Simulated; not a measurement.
# F8Ba2Cu2, r2SCAN: a self-consistent calculation at fixed positions

Program: an electronic-structure code (development build), plane waves with its own PAW datasets. The cell is a slab in vacuum. It was generated, and needn't be a real material.

## Input

Lengths are in Å, energies in eV and positions fractional. Keys for the starting density, mixing and convergence are left out.

```yaml
crystal:
  lattice:
    - [4.635601, 0.0, 0.0]
    - [0.028185, -5.625461, 0.0]
    - [0.0, 0.0, 23.67991999]
  atoms:
    - { symbol: F, position: [0.403228, 0.996178, 0.64104609] }
    - { symbol: F, position: [0.418757, 0.469945, 0.55818766] }
    - { symbol: F, position: [0.912861, 0.686688, 0.61824258] }
    - { symbol: F, position: [0.890658, 0.155938, 0.59188751] }
    - { symbol: F, position: [0.403843, 0.758656, 0.41984184] }
    - { symbol: F, position: [0.901744, 0.267188, 0.48769249] }
    - { symbol: F, position: [0.414474, 0.265688, 0.40740627] }
    - { symbol: F, position: [0.94613, 0.757964, 0.49949841] }
    - { symbol: Ba, position: [0.417619, 0.01772, 0.51927024] }
    - { symbol: Ba, position: [0.932984, 0.497724, 0.38643044] }
    - { symbol: Cu, position: [0.39175, 0.966485, 0.35895392] }
    - { symbol: Cu, position: [0.927938, 0.489412, 0.55152359] }
kpoints:
  mp_grid: { grid: [4, 3, 1], shift: [0.5, 0.5, 0.0] }
magnetization:
  spin_polarized: false
scf:
  occupations: { method: fermi_dirac }
  lower_state_search: "off"
hamiltonian:
  pseudopotentials: { kind: paw }
  xc: r2scan
efield:
  axis: 3
  dipole_correction: true
basis:
  ecutwfc: 500
```

## Result

- Free energy: -31670.7291 eV per cell, -2639.2274 eV per atom (its zero depends on the PAW datasets)
- Energy extrapolated to zero smearing: -31670.5322 eV per cell
- Valence electrons: 114
- k-points at the start of the run: 6
- Spin: not polarised

Electrons near each atom are the smooth valence density's integral over a sphere (radii in Å: F 0.96, Ba 1.40, Cu 1.40). The spheres may overlap, only waves up to 11 Å⁻¹ are summed, and the values aren't ionic charges.

| Atom | Electrons |
|---|---|
| F 1 | 6.38 |
| F 2 | 6.64 |
| F 3 | 6.51 |
| F 4 | 6.55 |
| F 5 | 6.73 |
| F 6 | 6.72 |
| F 7 | 6.72 |
| F 8 | 6.71 |
| Ba 9 | 7.29 |
| Ba 10 | 7.28 |
| Cu 11 | 18.51 |
| Cu 12 | 18.47 |

Long-wave Fourier components of the smooth valence density, as the integral over the cell of the density times exp(-iG·r), in electrons:

| h k l | d, Å | Re | Im |
|---|---|---|---|
| 0 0 1 | 23.680 | -94.7 | -4.95 |
| 0 0 2 | 11.840 | 48.5 | 2.41 |
| 0 0 3 | 7.893 | -1.86 | 8.55 |
| 0 0 4 | 5.920 | -22.6 | -21.7 |
| 0 1 0 | 5.625 | 0.46 | 1.19 |
| 0 1 1 | 5.473 | 6.75 | -9.68 |
| 0 1 -1 | 5.473 | 3.63 | 10.6 |
| 0 1 2 | 5.081 | -19.3 | 11.5 |
| 0 1 -2 | 5.081 | -14.2 | -19.4 |
| 0 0 5 | 4.736 | 19.9 | 29.1 |
| 1 0 0 | 4.636 | 1.91 | -4.46 |
| 0 1 3 | 4.581 | 25.8 | -8.62 |
| 0 1 -3 | 4.581 | 19.9 | 20.7 |
| 1 0 1 | 4.549 | -18.6 | 16.6 |

This state isn't known to be the ground state.
